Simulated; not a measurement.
# Ca2H2I2, a composed functional: a self-consistent calculation at fixed positions

Program: an electronic-structure code (development build), plane waves with its own PAW datasets. The cell is disordered. It was generated, and needn't be a real material.

## Input

Lengths are in Å, energies in eV and positions fractional. Keys for the starting density, mixing and convergence are left out.

```yaml
crystal:
  lattice:
    - [6.667449, 0.308067, 0.659916]
    - [-1.296713, 4.447609, 0.057489]
    - [-0.312811, 0.078111, 4.946072]
  atoms:
    - { symbol: Ca, position: [0.223918, 0.612063, 0.445979] }
    - { symbol: Ca, position: [0.887911, 0.144126, 0.942794] }
    - { symbol: H, position: [0.23658, 0.018172, 0.012372] }
    - { symbol: H, position: [0.442623, 0.136079, 0.582579] }
    - { symbol: I, position: [0.491184, 0.448216, 0.94088] }
    - { symbol: I, position: [0.742289, 0.612682, 0.422502] }
kpoints:
  mp_grid: { grid: [3, 4, 4], shift: [0.5, 0.5, 0.5] }
magnetization:
  spin_polarized: false
scf:
  occupations: { method: fermi_dirac }
  lower_state_search: "off"
hamiltonian:
  pseudopotentials: { kind: paw }
  xc: { exchange: r2scan, correlation: pbesol }
basis:
  ecutwfc: 500
```

## Result

- Free energy: -18758.2979 eV per cell, -3126.3830 eV per atom (its zero depends on the PAW datasets)
- Energy extrapolated to zero smearing: -18758.2938 eV per cell
- Valence electrons: 56
- k-points at the start of the run: 24
- Spin: not polarised

Electrons near each atom are the smooth valence density's integral over a sphere (radii in Å: Ca 1.40, H 0.66, I 1.40). The spheres may overlap, only waves up to 11 Å⁻¹ are summed, and the values aren't ionic charges.

| Atom | Electrons |
|---|---|
| Ca 1 | 8.29 |
| Ca 2 | 8.26 |
| H 3 | 0.58 |
| H 4 | 0.59 |
| I 5 | 15.22 |
| I 6 | 15.17 |

Long-wave Fourier components of the smooth valence density, as its integral over the cell times exp(-iG·r), in electrons:

| h k l | d, Å | Re | Im |
|---|---|---|---|
| 1 0 0 | 6.515 | -8.94 | 9.84 |
| 0 0 1 | 4.946 | 0.77 | -0.96 |
| 0 1 0 | 4.499 | -21.9 | 2.83 |
| 1 -1 0 | 4.191 | 15.3 | -3.30 |
| 1 0 1 | 4.034 | -4.03 | -5.12 |
| 1 0 -1 | 3.851 | -8.56 | 1.37 |
| 0 1 1 | 3.423 | 13.8 | -14.3 |
| 1 1 0 | 3.352 | 11.8 | -1.05 |
| 2 0 0 | 3.258 | -4.90 | 4.66 |
| 0 1 -1 | 3.240 | -2.03 | -19.9 |
| 1 -1 -1 | 3.230 | 10.9 | 4.54 |
| 1 -1 1 | 3.166 | 4.48 | 7.50 |
| 2 -1 0 | 2.994 | -4.46 | 18.5 |
| 1 1 1 | 2.864 | 13.7 | 10.4 |

This state isn't known to be the ground state.
